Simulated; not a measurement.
# GdPd2Al2, a composed functional +U: a self-consistent calculation at fixed positions

Program: an electronic-structure code (development build), plane waves with its own PAW datasets. The cell is a crystal's, with a point defect. It was generated, and needn't be a real material.

## Input

Lengths are in Å, energies in eV and positions fractional. Keys for the starting density, mixing and convergence are left out.

```yaml
crystal:
  lattice:
    - [5.424366, -0.001471, -0.000892]
    - [-2.713457, 4.694827, -0.000422]
    - [-0.000694, -0.000779, 4.214491]
  atoms:
    - { symbol: Gd, position: [0.014219, 0.007341, 0.01657] }
    - { symbol: Pd, position: [0.335628, 0.66541, 0.008004] }
    - { symbol: Pd, position: [0.674562, 0.349244, 0.006175] }
    - { symbol: Al, position: [0.509176, 0.507603, 0.504993] }
    - { symbol: Al, position: [0.002909, 0.500351, 0.500984] }
kpoints:
  mp_grid: { grid: [4, 4, 4], shift: [0.0, 0.0, 0.5] }
magnetization:
  spin_polarized: false
scf:
  occupations: { method: fermi_dirac }
hamiltonian:
  pseudopotentials: { kind: paw }
  xc: { exchange: r2scan, correlation: pbesol }
  hubbard:
    projectors: all-electron-ortho-atomic
    sites:
      - { species: Gd, l: f, u_eff: 4.95 }
      - { species: Pd, l: d, u_eff: 3.62 }
basis:
  ecutwfc: 500
```

## Result

- Free energy: -24422.7097 eV per cell, -4884.5419 eV per atom (its zero depends on the PAW datasets)
- Energy extrapolated to zero smearing: -24422.6572 eV per cell
- Valence electrons: 60
- k-points at the start of the run: 32
- Spin: not polarised

Electrons near each atom are the smooth valence density's integral over a sphere (radii in Å: Gd 1.40, Pd 1.40, Al 1.40). The spheres may overlap, only waves up to 11 Å⁻¹ are summed, and the values aren't ionic charges.

| Atom | Electrons |
|---|---|
| Gd 1 | 15.89 |
| Pd 2 | 17.44 |
| Pd 3 | 17.46 |
| Al 4 | 2.12 |
| Al 5 | 2.11 |

Eigenvalues of the Hubbard occupation matrices (for one spin):

- Gd 1 4f: 0.00 0.00 0.00 0.98 0.98 0.99 0.99
- Pd 2 4d: 0.92 0.95 0.96 0.96 0.97
- Pd 3 4d: 0.92 0.95 0.96 0.96 0.97

Long-wave Fourier components of the smooth valence density, as its integral over the cell times exp(-iG·r), in electrons:

| h k l | d, Å | Re | Im |
|---|---|---|---|
| 1 -1 0 | 4.698 | -0.14 | -0.79 |
| 1 0 0 | 4.696 | -0.67 | -0.72 |
| 0 1 0 | 4.694 | -5.51 | 0.19 |
| 0 0 1 | 4.215 | 39.5 | -2.63 |
| 1 -1 -1 | 3.137 | -0.37 | -0.02 |
| 1 0 -1 | 3.137 | -0.52 | 0.00 |
| 1 -1 1 | 3.137 | -0.23 | -1.26 |
| 0 1 -1 | 3.137 | -1.27 | 0.65 |
| 1 0 1 | 3.136 | -0.94 | -1.25 |
| 0 1 1 | 3.135 | -1.09 | -0.50 |
| 2 -1 0 | 2.712 | 30.8 | -1.65 |
| 1 -2 0 | 2.711 | 30.9 | 1.30 |
| 1 1 0 | 2.710 | 30.8 | -2.99 |
| 2 -2 0 | 2.349 | -2.02 | -1.02 |

This state isn't known to be the ground state.
